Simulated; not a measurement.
# Pb4O2F2P2, Hartree-Fock: a self-consistent calculation at fixed positions

Program: an electronic-structure code (development build), plane waves with its own PAW datasets. The cell is a known structure type with other elements put in, at an estimated volume. It was generated, and needn't be a real material.

## Input

Lengths are in Å, energies in eV and positions fractional. Keys for the starting density, mixing and convergence are left out.

```yaml
crystal:
  lattice:
    - [-5.609097, 0.0, 0.0]
    - [0.0, -5.609097, 0.0]
    - [0.0, 2.804548, 6.148341]
  atoms:
    - { symbol: Pb, position: [0.7771, 0.89635, 0.2927] }
    - { symbol: Pb, position: [0.2229, 0.39635, 0.2927] }
    - { symbol: Pb, position: [0.7771, 0.60365, 0.7073] }
    - { symbol: Pb, position: [0.2229, 0.10365, 0.7073] }
    - { symbol: O, position: [0.0, 0.25, 0.5] }
    - { symbol: O, position: [0.0, 0.75, 0.5] }
    - { symbol: F, position: [0.5, 0.25, 0.5] }
    - { symbol: F, position: [0.5, 0.75, 0.5] }
    - { symbol: P, position: [0.7742, 0.25, 0.0] }
    - { symbol: P, position: [0.2258, 0.75, 0.0] }
kpoints:
  mp_grid: { grid: [2, 3, 2], shift: [0, 0, 0] }
magnetization:
  spin_polarized: false
scf:
  occupations: { method: fermi_dirac }
hamiltonian:
  pseudopotentials: { kind: paw }
  xc: hf
basis:
  ecutwfc: 420
```

## Result

The hybrid ran on the mesh above. Its free energy and density were then corrected to a 3×4×3 mesh, by adding the change that a PBE run showed between the two meshes.

- Free energy: -51282.0446 eV per cell, -5128.2045 eV per atom (its zero depends on the PAW datasets)
- Valence electrons: 92
- k-points at the start of the run: 8
- Spin: not polarised

Electrons near each atom are the smooth valence density's integral over a sphere (radii in Å: Pb 1.40, O 0.95, F 0.96, P 1.39). The spheres may overlap, only waves up to 11 Å⁻¹ are summed, and the values aren't ionic charges.

| Atom | Electrons |
|---|---|
| Pb 1 | 11.79 |
| Pb 2 | 11.79 |
| Pb 3 | 11.79 |
| Pb 4 | 11.79 |
| O 5 | 5.83 |
| O 6 | 5.83 |
| F 7 | 6.85 |
| F 8 | 6.85 |
| P 9 | 3.99 |
| P 10 | 3.99 |

Long-wave Fourier components of the smooth valence density, as its integral over the cell times exp(-iG·r), in electrons:

| h k l | d, Å | Re | Im |
|---|---|---|---|
| 0 0 1 | 6.148 | -29.0 | 0.00 |
| 1 0 0 | 5.609 | 6.81 | 0.00 |
| 1 0 1 | 4.144 | 1.05 | 0.00 |
| 1 0 -1 | 4.144 | 1.05 | 0.00 |
| 1 1 0 | 3.775 | -16.6 | 0.00 |
| 1 1 -1 | 3.775 | -16.6 | 0.00 |
| 1 -1 0 | 3.775 | 16.6 | 0.00 |
| 1 -1 1 | 3.775 | 16.6 | 0.00 |
| 0 0 2 | 3.074 | -2.83 | 0.00 |
| 1 1 1 | 2.850 | 28.4 | 0.00 |
| 1 1 -2 | 2.850 | 28.5 | 0.00 |
| 1 -1 2 | 2.850 | -28.5 | 0.00 |
| 1 -1 -1 | 2.850 | -28.4 | 0.00 |
| 0 2 -1 | 2.804 | -11.3 | 0.00 |

This state isn't known to be the ground state.
